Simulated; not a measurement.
# Ho2Ga4, a composed functional: a self-consistent calculation at fixed positions

Program: an electronic-structure code (development build), plane waves with its own PAW datasets. The cell is a slab in vacuum. It was generated, and needn't be a real material.

## Input

Lengths are in Å, energies in eV and positions fractional. Keys for the starting density, mixing and convergence are left out.

```yaml
crystal:
  lattice:
    - [4.098639, 0.0, 0.0]
    - [0.040658, 3.930544, 0.0]
    - [0.0, 0.0, 23.00832672]
  atoms:
    - { symbol: Ho, position: [0.868709, 0.96794, 0.36943147] }
    - { symbol: Ho, position: [0.404993, 0.035851, 0.51962704] }
    - { symbol: Ga, position: [0.421024, 0.47416, 0.4241486] }
    - { symbol: Ga, position: [0.911513, 0.5014, 0.58137013] }
    - { symbol: Ga, position: [0.926924, 0.510656, 0.47686983] }
    - { symbol: Ga, position: [0.414851, 0.563874, 0.63056853] }
kpoints:
  mp_grid: { grid: [5, 5, 1], shift: [0.0, 0.5, 0.0] }
magnetization:
  spin_polarized: false
scf:
  occupations: { method: fermi_dirac }
  lower_state_search: "off"
hamiltonian:
  pseudopotentials: { kind: paw }
  xc: { exchange: { rpbe: 0.29, pbe: 0.71 }, correlation: pbe }
efield:
  axis: 3
  dipole_correction: true
basis:
  ecutwfc: 420
```

## Result

- Free energy: -37779.4029 eV per cell, -6296.5671 eV per atom (its zero depends on the PAW datasets)
- Energy extrapolated to zero smearing: -37778.6931 eV per cell
- Valence electrons: 94
- k-points at the start of the run: 13
- Spin: not polarised

Electrons near each atom are the smooth valence density's integral over a sphere (radii in Å: Ho 1.40, Ga 1.40). The spheres may overlap, only waves up to 11 Å⁻¹ are summed, and the values aren't ionic charges.

| Atom | Electrons |
|---|---|
| Ho 1 | 18.90 |
| Ho 2 | 19.04 |
| Ga 3 | 12.28 |
| Ga 4 | 12.25 |
| Ga 5 | 12.38 |
| Ga 6 | 11.93 |

Long-wave Fourier components of the smooth valence density, as its integral over the cell times exp(-iG·r), in electrons:

| h k l | d, Å | Re | Im |
|---|---|---|---|
| 0 0 1 | 23.008 | -79.1 | -4.67 |
| 0 0 2 | 11.504 | 43.4 | 5.81 |
| 0 0 3 | 7.669 | -6.83 | -2.70 |
| 0 0 4 | 5.752 | -12.9 | -2.36 |
| 0 0 5 | 4.602 | 11.2 | 5.97 |
| 1 0 0 | 4.098 | -2.36 | 2.59 |
| 1 0 1 | 4.035 | 12.2 | -9.15 |
| 1 0 -1 | 4.035 | -6.12 | 8.30 |
| 0 1 0 | 3.930 | -9.45 | 2.71 |
| 0 1 1 | 3.874 | 7.93 | -15.6 |
| 0 1 -1 | 3.874 | 9.74 | 14.3 |
| 1 0 2 | 3.861 | -16.0 | 5.61 |
| 1 0 -2 | 3.861 | 6.89 | -14.8 |
| 0 0 6 | 3.835 | 3.43 | -6.07 |

This state isn't known to be the ground state.
